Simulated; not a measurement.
# Ba2Br8La2, a composed functional: a self-consistent calculation at fixed positions

Program: an electronic-structure code (development build), plane waves with its own PAW datasets. The cell is a known structure type with other elements put in, at an estimated volume, with no exact symmetry. It was generated, and needn't be a real material.

## Input

Lengths are in Å, energies in eV and positions fractional. Keys for the starting density, mixing and convergence are left out.

```yaml
crystal:
  lattice:
    - [-1.72097512, 0.10324348, 8.26079251]
    - [6.92424914, 0.03635703, 0.05110149]
    - [2.63851328, 7.04017524, 4.25257393]
  atoms:
    - { symbol: Ba, position: [0.375601, 0.607449, 0.25635] }
    - { symbol: Ba, position: [0.616622, 0.347711, 0.737019] }
    - { symbol: Br, position: [0.322399, 0.634835, 0.877274] }
    - { symbol: Br, position: [0.761141, 0.996382, 0.884334] }
    - { symbol: Br, position: [0.64059, 0.331862, 0.14274] }
    - { symbol: Br, position: [0.229657, 0.987286, 0.128155] }
    - { symbol: Br, position: [0.956716, 0.385298, 0.357766] }
    - { symbol: Br, position: [0.68359, 0.750324, 0.345439] }
    - { symbol: Br, position: [0.037891, 0.637748, 0.65639] }
    - { symbol: Br, position: [0.312007, 0.226343, 0.631799] }
    - { symbol: La, position: [0.980122, 0.74459, 0.007744] }
    - { symbol: La, position: [0.010214, 0.252147, 0.000997] }
kpoints:
  mp_grid: { grid: [3, 3, 3], shift: [0.0, 0.0, 0.5] }
magnetization:
  spin_polarized: false
scf:
  occupations: { method: fermi_dirac }
  lower_state_search: "off"
hamiltonian:
  pseudopotentials: { kind: paw }
  xc: { exchange: { pbe: 0.52, rpbe: 0.48 }, correlation: pbe }
basis:
  ecutwfc: 420
```

## Result

- Free energy: -46730.7577 eV per cell, -3894.2298 eV per atom (its zero depends on the PAW datasets)
- Energy extrapolated to zero smearing: -46730.7391 eV per cell
- Valence electrons: 98
- k-points at the start of the run: 14
- Spin: not polarised

Electrons near each atom are the smooth valence density's integral over a sphere (radii in Å: Ba 1.40, Br 1.40, La 1.40). The spheres may overlap, only waves up to 11 Å⁻¹ are summed, and the values aren't ionic charges.

| Atom | Electrons |
|---|---|
| Ba 1 | 7.36 |
| Ba 2 | 7.35 |
| Br 3 | 6.18 |
| Br 4 | 6.17 |
| Br 5 | 6.14 |
| Br 6 | 6.15 |
| Br 7 | 6.15 |
| Br 8 | 6.17 |
| Br 9 | 6.11 |
| Br 10 | 6.14 |
| La 11 | 8.29 |
| La 12 | 8.27 |

Long-wave Fourier components of the smooth valence density, as its integral over the cell times exp(-iG·r), in electrons:

| h k l | d, Å | Re | Im |
|---|---|---|---|
| 1 0 1 | 7.200 | 10.6 | 1.02 |
| 1 0 0 | 7.029 | 7.95 | -0.34 |
| 0 0 1 | 6.968 | 18.8 | -1.57 |
| 0 1 1 | 6.141 | 14.6 | 2.87 |
| 0 1 0 | 6.065 | -12.5 | -0.84 |
| 1 -1 0 | 5.842 | -2.00 | -1.54 |
| 1 1 1 | 4.804 | -3.23 | 1.40 |
| 1 -1 1 | 4.489 | 4.01 | 0.08 |
| 1 -1 -1 | 4.464 | -6.68 | 3.31 |
| 2 0 1 | 4.136 | 4.50 | -0.58 |
| 1 0 2 | 4.098 | 8.25 | -0.16 |
| 1 1 2 | 4.006 | -7.77 | -2.42 |
| 1 0 -1 | 4.004 | 6.83 | -0.56 |
| 1 1 0 | 3.906 | 5.59 | 3.09 |

This state isn't known to be the ground state.
